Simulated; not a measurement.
# RhLiO2, a composed functional: a self-consistent calculation at fixed positions

Program: an electronic-structure code (development build), plane waves with its own PAW datasets. The cell is strained, with displaced atoms. It was generated, and needn't be a real material.

## Input

Lengths are in Å, energies in eV and positions fractional. Keys for the starting density, mixing and convergence are left out.

```yaml
crystal:
  lattice:
    - [3.010934, -0.050664, -0.056388]
    - [-1.549343, 2.70042, 0.058709]
    - [-1.609093, 0.972643, 4.888543]
  atoms:
    - { symbol: Rh, position: [0.022243, 0.976061, 0.002632], spin: 1.0 }
    - { symbol: Li, position: [0.508185, 0.514276, 0.477855] }
    - { symbol: O, position: [0.264424, 0.771093, 0.737698] }
    - { symbol: O, position: [0.819671, 0.213236, 0.241019] }
kpoints:
  mp_grid: { grid: [4, 4, 2], shift: [0, 0, 0] }
magnetization:
  spin_polarized: true
scf:
  occupations: { method: fermi_dirac }
hamiltonian:
  pseudopotentials: { kind: paw }
  xc: { preset: r2scan0, exx: 0.064 }
basis:
  ecutwfc: 500
```

## Result

The hybrid ran on the mesh above. Its free energy and density were then corrected to a 7×7×4 mesh, by adding the change that an r2SCAN run showed between the two meshes.

- Free energy: -7756.9968 eV per cell, -1939.2492 eV per atom (its zero depends on the PAW datasets)
- Valence electrons: 32
- k-points at the start of the run: 20
- Spin: collinear, with every site's spin moment under 0.01 μB

Electrons near each atom are the smooth valence density's integral over a sphere (radii in Å: Rh 1.40, Li 1.40, O 0.95). The spheres may overlap, only waves up to 11 Å⁻¹ are summed, and the values aren't ionic charges.

| Atom | Electrons |
|---|---|
| Rh 1 | 16.31 |
| Li 2 | 3.38 |
| O 3 | 5.63 |
| O 4 | 5.69 |

Long-wave Fourier components of the smooth valence density, as the integral over the cell of the density times exp(-iG·r), in electrons:

| h k l | d, Å | Re | Im |
|---|---|---|---|
| 0 0 1 | 4.847 | 11.4 | -0.54 |
| 1 -1 -1 | 2.636 | 4.80 | -1.38 |
| 0 1 0 | 2.619 | 9.04 | 1.63 |
| 1 0 0 | 2.537 | 8.61 | -1.55 |
| 0 1 1 | 2.527 | 2.99 | 0.40 |
| 1 -1 0 | 2.463 | 3.31 | -0.23 |
| 1 0 -1 | 2.453 | 3.21 | 1.07 |
| 0 0 2 | 2.423 | 2.82 | -0.84 |
| 1 -1 -2 | 2.192 | 14.7 | -5.06 |
| 0 1 -1 | 2.131 | 15.1 | 0.78 |
| 1 0 1 | 2.087 | 14.6 | -2.19 |
| 0 1 2 | 1.990 | 4.28 | 0.34 |
| 1 0 -2 | 1.953 | 4.25 | 0.12 |
| 1 -1 1 | 1.921 | 6.63 | -2.69 |

This state isn't known to be the ground state.
